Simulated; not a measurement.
# Hg6I2, ωPBEh: a self-consistent calculation at fixed positions

Program: an electronic-structure code (development build), plane waves with its own PAW datasets. The cell is a crystal's, with a point defect. It was generated, and needn't be a real material.

## Input

Lengths are in Å, energies in eV and positions fractional. Keys for the starting density, mixing and convergence are left out.

```yaml
crystal:
  lattice:
    - [6.581878, 0.105269, 0.019804]
    - [-3.199773, 5.625552, -0.011873]
    - [-3.24299, 1.838076, 5.783835]
  atoms:
    - { symbol: Hg, position: [0.002512, 0.984562, 0.01908] }
    - { symbol: I, position: [0.528795, 0.501813, 0.489778] }
    - { symbol: Hg, position: [0.890548, 0.754026, 0.733431] }
    - { symbol: I, position: [0.260704, 0.41271, 0.731321] }
    - { symbol: Hg, position: [0.622926, 0.112267, 0.756752] }
    - { symbol: Hg, position: [0.115297, 0.239483, 0.216719] }
    - { symbol: Hg, position: [0.740161, 0.620126, 0.247502] }
    - { symbol: Hg, position: [0.386311, 0.88121, 0.240705] }
kpoints:
  mp_grid: { grid: [2, 2, 2], shift: [0, 0, 0] }
magnetization:
  spin_polarized: false
scf:
  occupations: { method: fermi_dirac }
hamiltonian:
  pseudopotentials: { kind: paw }
  xc: wpbeh
basis:
  ecutwfc: 420
```

## Result

The hybrid ran on the mesh above. Its free energy and density were then corrected to a 4×4×3 mesh, by adding the change that a PBE run showed between the two meshes.

- Free energy: -97846.7630 eV per cell, -12230.8454 eV per atom (its zero depends on the PAW datasets)
- Valence electrons: 154
- k-points at the start of the run: 8
- Spin: not polarised

Electrons near each atom are the smooth valence density's integral over a sphere (radii in Å: Hg 1.40, I 1.40). The spheres may overlap, only waves up to 11 Å⁻¹ are summed, and the values aren't ionic charges.

| Atom | Electrons |
|---|---|
| Hg 1 | 19.32 |
| I 2 | 15.79 |
| Hg 3 | 18.74 |
| I 4 | 15.21 |
| Hg 5 | 18.76 |
| Hg 6 | 18.90 |
| Hg 7 | 18.96 |
| Hg 8 | 18.76 |

Long-wave Fourier components of the smooth valence density, as its integral over the cell times exp(-iG·r), in electrons:

| h k l | d, Å | Re | Im |
|---|---|---|---|
| 0 0 1 | 5.794 | 5.10 | -5.67 |
| 1 0 0 | 5.487 | 2.12 | 5.35 |
| 0 1 0 | 5.397 | 5.54 | 6.66 |
| 1 -1 -1 | 5.334 | 1.47 | 10.7 |
| 1 0 -1 | 4.798 | 42.6 | -4.47 |
| 0 1 1 | 4.750 | 39.7 | -3.29 |
| 1 -1 0 | 4.728 | 38.6 | -3.47 |
| 1 0 1 | 3.480 | 13.5 | -3.47 |
| 0 1 -1 | 3.452 | 20.5 | -1.46 |
| 1 -1 -2 | 3.427 | 14.0 | 6.20 |
| 1 1 0 | 3.327 | -8.91 | -1.61 |
| 2 -1 -1 | 3.290 | -13.8 | -1.50 |
| 1 -2 -1 | 3.236 | -17.3 | -0.85 |
| 1 0 -2 | 2.972 | 9.62 | 7.82 |

This state isn't known to be the ground state.
